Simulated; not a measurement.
# Se4Ga2Cd, PBE: a self-consistent calculation at fixed positions

Program: an electronic-structure code (development build), plane waves with its own PAW datasets. The cell is a slab in vacuum. It was generated, and needn't be a real material.

## Input

Lengths are in Å, energies in eV and positions fractional. Keys for the starting density, mixing and convergence are left out.

```yaml
crystal:
  lattice:
    - [6.743115, 0.0, 0.0]
    - [2.33477, 5.131095, 0.0]
    - [0.0, 0.0, 13.783126]
  atoms:
    - { symbol: Se, position: [0.777716, 0.336101, 0.027191] }
    - { symbol: Se, position: [0.614684, 0.387047, 0.285984] }
    - { symbol: Se, position: [0.934265, 0.751006, 0.189696] }
    - { symbol: Se, position: [0.385152, 0.077055, 0.075919] }
    - { symbol: Ga, position: [0.881696, 0.554033, 0.375871] }
    - { symbol: Ga, position: [0.012331, 0.466895, 0.085952] }
    - { symbol: Cd, position: [0.32455, 0.816134, 0.257716] }
kpoints:
  mp_grid: { grid: [3, 4, 1], shift: [0.0, 0.5, 0.0] }
magnetization:
  spin_polarized: false
scf:
  occupations: { method: fermi_dirac }
  lower_state_search: "off"
hamiltonian:
  pseudopotentials: { kind: paw }
  xc: pbe
basis:
  ecutwfc: 420
```

## Result

- Free energy: -37694.6609 eV per cell, -5384.9516 eV per atom (its zero depends on the PAW datasets)
- Energy extrapolated to zero smearing: -37694.5361 eV per cell
- Valence electrons: 110
- k-points at the start of the run: 6
- Spin: not polarised

Electrons near each atom are the smooth valence density's integral over a sphere (radii in Å: Se 1.40, Ga 1.40, Cd 1.40). The spheres may overlap, only waves up to 11 Å⁻¹ are summed, and the values aren't ionic charges.

| Atom | Electrons |
|---|---|
| Se 1 | 14.89 |
| Se 2 | 14.91 |
| Se 3 | 15.19 |
| Se 4 | 14.70 |
| Ga 5 | 11.56 |
| Ga 6 | 12.58 |
| Cd 7 | 18.61 |

Long-wave Fourier components of the smooth valence density, as its integral over the cell times exp(-iG·r), in electrons:

| h k l | d, Å | Re | Im |
|---|---|---|---|
| 0 0 1 | 13.783 | 32.7 | -74.6 |
| 0 0 2 | 6.892 | -14.1 | -17.5 |
| 1 0 0 | 6.138 | 5.98 | 11.1 |
| 1 0 1 | 5.607 | 6.23 | -1.03 |
| 1 0 -1 | 5.607 | 2.46 | 0.96 |
| 0 1 0 | 5.131 | -20.0 | 3.52 |
| 1 1 0 | 5.115 | -4.96 | -18.7 |
| 0 1 1 | 4.809 | 19.9 | -3.53 |
| 0 1 -1 | 4.809 | -11.7 | -27.1 |
| 1 1 1 | 4.795 | -17.4 | -6.63 |
| 1 1 -1 | 4.795 | -1.18 | -2.73 |
| 0 0 3 | 4.594 | 18.9 | -5.83 |
| 1 0 2 | 4.583 | -0.50 | 1.98 |
| 1 0 -2 | 4.583 | 18.7 | 17.5 |

This state isn't known to be the ground state.
